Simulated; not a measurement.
# S11NaZr2Ag, r2SCAN: a self-consistent calculation at fixed positions

Program: an electronic-structure code (development build), plane waves with its own PAW datasets. The cell is a known structure type with other elements put in, at an estimated volume, with no exact symmetry. It was generated, and needn't be a real material.

## Input

Lengths are in Å, energies in eV and positions fractional. Keys for the starting density, mixing and convergence are left out.

```yaml
crystal:
  lattice:
    - [9.40795616, -0.00626936, -0.05601141]
    - [-0.79621662, 6.73962412, 0.08209642]
    - [-2.61918174, -2.17116046, 6.13897513]
  atoms:
    - { symbol: S, position: [0.34952, 0.736671, 0.609672] }
    - { symbol: S, position: [0.652499, 0.269076, 0.401714] }
    - { symbol: S, position: [0.012518, 0.328467, 0.341291] }
    - { symbol: S, position: [0.994376, 0.674981, 0.664591] }
    - { symbol: Na, position: [0.997755, 0.990879, 0.001847] }
    - { symbol: S, position: [0.502256, 0.502521, 0.991785] }
    - { symbol: S, position: [0.320015, 0.222504, 0.527281] }
    - { symbol: S, position: [0.68311, 0.786467, 0.469203] }
    - { symbol: Zr, position: [0.233143, 0.513991, 0.744988] }
    - { symbol: Zr, position: [0.762137, 0.5103, 0.270197] }
    - { symbol: S, position: [0.114406, 0.254745, 0.84967] }
    - { symbol: S, position: [0.887684, 0.719999, 0.149727] }
    - { symbol: S, position: [0.721326, 0.204679, 0.941118] }
    - { symbol: S, position: [0.294032, 0.801546, 0.066045] }
    - { symbol: Ag, position: [0.505181, 0.995913, 0.495851] }
kpoints:
  mp_grid: { grid: [2, 3, 3], shift: [0.0, 0.0, 0.0] }
magnetization:
  spin_polarized: false
scf:
  occupations: { method: fermi_dirac }
  lower_state_search: "off"
hamiltonian:
  pseudopotentials: { kind: paw }
  xc: r2scan
basis:
  ecutwfc: 500
```

## Result

- Free energy: -27446.0287 eV per cell, -1829.7352 eV per atom (its zero depends on the PAW datasets)
- Energy extrapolated to zero smearing: -27445.7400 eV per cell
- Valence electrons: 118
- k-points at the start of the run: 10
- Spin: not polarised

Electrons near each atom are the smooth valence density's integral over a sphere (radii in Å: S 1.32, Na 1.40, Zr 1.40, Ag 1.40). The spheres may overlap, only waves up to 11 Å⁻¹ are summed, and the values aren't ionic charges.

| Atom | Electrons |
|---|---|
| S 1 | 5.15 |
| S 2 | 5.14 |
| S 3 | 5.08 |
| S 4 | 5.17 |
| Na 5 | 8.33 |
| S 6 | 5.15 |
| S 7 | 5.05 |
| S 8 | 5.21 |
| Zr 9 | 10.35 |
| Zr 10 | 10.40 |
| S 11 | 5.12 |
| S 12 | 5.23 |
| S 13 | 5.01 |
| S 14 | 5.12 |
| Ag 15 | 18.04 |

Long-wave Fourier components of the smooth valence density, as its integral over the cell times exp(-iG·r), in electrons:

| h k l | d, Å | Re | Im |
|---|---|---|---|
| 1 0 0 | 8.458 | -7.00 | 0.72 |
| 1 0 -1 | 6.441 | -1.46 | -1.84 |
| 0 1 0 | 6.377 | -1.26 | 2.38 |
| 0 0 1 | 6.148 | -13.2 | -0.13 |
| 1 -1 0 | 5.800 | -13.4 | 0.35 |
| 0 1 -1 | 5.381 | -8.19 | 0.49 |
| 1 1 -1 | 4.937 | 54.0 | -2.17 |
| 1 1 0 | 4.592 | -9.27 | -0.05 |
| 2 0 -1 | 4.486 | -9.84 | 2.00 |
| 2 0 0 | 4.229 | 4.91 | -0.89 |
| 1 -1 1 | 4.225 | 4.50 | -1.23 |
| 1 -1 -1 | 4.212 | 39.4 | 0.19 |
| 1 0 1 | 4.197 | 44.8 | -0.58 |
| 2 -1 0 | 3.990 | 39.7 | -0.56 |

This state isn't known to be the ground state.
